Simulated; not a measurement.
# LaIn, PBE: a self-consistent calculation at fixed positions

Program: an electronic-structure code (development build), plane waves with its own PAW datasets. The cell is a known structure type with other elements put in, at an estimated volume. It was generated, and needn't be a real material.

## Input

Lengths are in Å, energies in eV and positions fractional. Keys for the starting density, mixing and convergence are left out.

```yaml
crystal:
  lattice:
    - [3.893375, 0.0, 0.0]
    - [0.0, 3.893375, 0.0]
    - [0.0, 0.0, 3.893375]
  atoms:
    - { symbol: La, position: [0.0, 0.0, 0.0] }
    - { symbol: In, position: [0.5, 0.5, 0.5] }
kpoints:
  mp_grid: { grid: [5, 5, 5], shift: [0.0, 0.0, 0.0] }
magnetization:
  spin_polarized: false
scf:
  occupations: { method: gaussian, width: 0.0654 }
  lower_state_search: "off"
hamiltonian:
  pseudopotentials: { kind: paw }
  xc: pbe
basis:
  ecutwfc: 420
```

## Result

- Free energy: -11848.9441 eV per cell, -5924.4720 eV per atom (its zero depends on the PAW datasets)
- Energy extrapolated to zero smearing: -11848.9397 eV per cell
- Valence electrons: 24
- k-points at the start of the run: 10
- Spin: not polarised

Electrons near each atom are the smooth valence density's integral over a sphere (radii in Å: La 1.40, In 1.40). The spheres may overlap, only waves up to 11 Å⁻¹ are summed, and the values aren't ionic charges.

| Atom | Electrons |
|---|---|
| La 1 | 8.23 |
| In 2 | 11.52 |

Long-wave Fourier components of the smooth valence density, as its integral over the cell times exp(-iG·r), in electrons:

| h k l | d, Å | Re | Im |
|---|---|---|---|
| 0 0 1 | 3.893 | -3.48 | 0.00 |
| 0 1 0 | 3.893 | -3.48 | 0.00 |
| 1 0 0 | 3.893 | -3.48 | 0.00 |
| 0 1 1 | 2.753 | 10.3 | 0.00 |
| 0 1 -1 | 2.753 | 10.3 | 0.00 |
| 1 0 1 | 2.753 | 10.3 | 0.00 |
| 1 0 -1 | 2.753 | 10.3 | 0.00 |
| 1 1 0 | 2.753 | 10.3 | 0.00 |
| 1 -1 0 | 2.753 | 10.3 | 0.00 |
| 1 1 1 | 2.248 | -3.31 | 0.00 |
| 1 1 -1 | 2.248 | -3.31 | 0.00 |
| 1 -1 1 | 2.248 | -3.31 | 0.00 |
| 1 -1 -1 | 2.248 | -3.31 | 0.00 |
| 0 0 2 | 1.947 | 5.86 | 0.00 |

This state isn't known to be the ground state.
